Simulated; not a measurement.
# Bi4O10Ge2, a composed functional: a self-consistent calculation at fixed positions

Program: an electronic-structure code (development build), plane waves with its own PAW datasets. The cell is strained, with displaced atoms. It was generated, and needn't be a real material.

## Input

Lengths are in Å, energies in eV and positions fractional. Keys for the starting density, mixing and convergence are left out.

```yaml
crystal:
  lattice:
    - [0.010705, 5.322848, -0.004268]
    - [7.878121, -2.646157, -0.060513]
    - [0.042994, 0.004177, -5.149865]
  atoms:
    - { symbol: Bi, position: [0.38061, 0.320614, 0.750363] }
    - { symbol: Bi, position: [0.590626, 0.637757, 0.256551] }
    - { symbol: Bi, position: [0.015795, 0.669082, 0.772555] }
    - { symbol: Bi, position: [0.939518, 0.357243, 0.236091] }
    - { symbol: O, position: [0.579511, 0.995101, 0.475962] }
    - { symbol: O, position: [0.425156, 0.006632, 0.979587] }
    - { symbol: O, position: [0.289185, 0.196964, 0.357398] }
    - { symbol: O, position: [0.738787, 0.826109, 0.852748] }
    - { symbol: O, position: [0.087489, 0.821598, 0.321991] }
    - { symbol: O, position: [0.917365, 0.190122, 0.847059] }
    - { symbol: Ge, position: [0.648313, 0.996435, 0.784376] }
    - { symbol: Ge, position: [0.323243, 0.013864, 0.289832] }
    - { symbol: O, position: [0.690949, 0.487188, 0.555254] }
    - { symbol: O, position: [0.259034, 0.490952, 0.041701] }
    - { symbol: O, position: [0.221416, 0.491955, 0.551905] }
    - { symbol: O, position: [0.74846, 0.505983, 0.013649] }
kpoints:
  mp_grid: { grid: [4, 3, 4], shift: [0.0, 0.0, 0.5] }
magnetization:
  spin_polarized: false
scf:
  occupations: { method: fermi_dirac }
  lower_state_search: "off"
hamiltonian:
  pseudopotentials: { kind: paw }
  xc: { exchange: { pbe: 0.35, rpbe: 0.65 }, correlation: pbe }
basis:
  ecutwfc: 420
```

## Result

- Free energy: -63901.8809 eV per cell, -3993.8676 eV per atom (its zero depends on the PAW datasets)
- Energy extrapolated to zero smearing: -63901.8809 eV per cell
- Valence electrons: 148
- k-points at the start of the run: 24
- Spin: not polarised

Electrons near each atom are the smooth valence density's integral over a sphere (radii in Å: Bi 1.40, O 0.95, Ge 1.40). The spheres may overlap, only waves up to 11 Å⁻¹ are summed, and the values aren't ionic charges.

| Atom | Electrons |
|---|---|
| Bi 1 | 12.94 |
| Bi 2 | 12.99 |
| Bi 3 | 12.82 |
| Bi 4 | 12.96 |
| O 5 | 6.00 |
| O 6 | 6.09 |
| O 7 | 5.86 |
| O 8 | 5.83 |
| O 9 | 5.76 |
| O 10 | 5.71 |
| Ge 11 | 16.31 |
| Ge 12 | 15.98 |
| O 13 | 5.82 |
| O 14 | 5.84 |
| O 15 | 5.73 |
| O 16 | 5.90 |

Long-wave Fourier components of the smooth valence density, as the integral over the cell of the density times exp(-iG·r), in electrons:

| h k l | d, Å | Re | Im |
|---|---|---|---|
| 0 1 0 | 7.883 | -5.54 | -2.94 |
| 0 0 1 | 5.149 | 2.77 | 1.31 |
| 1 0 0 | 5.049 | -11.5 | 0.26 |
| 1 -1 0 | 5.037 | -5.74 | -5.71 |
| 0 1 1 | 4.343 | -1.18 | 3.89 |
| 0 1 -1 | 4.279 | -1.19 | -0.46 |
| 0 2 0 | 3.941 | 22.5 | 0.80 |
| 1 1 0 | 3.747 | -29.6 | 0.34 |
| 1 -2 0 | 3.732 | -27.6 | -1.72 |
| 1 0 1 | 3.617 | -10.0 | 8.64 |
| 1 -1 -1 | 3.607 | 8.26 | 5.80 |
| 1 -1 1 | 3.594 | -12.9 | 6.88 |
| 1 0 -1 | 3.593 | 17.5 | 8.16 |
| 0 2 1 | 3.155 | -1.85 | -4.62 |

This state isn't known to be the ground state.
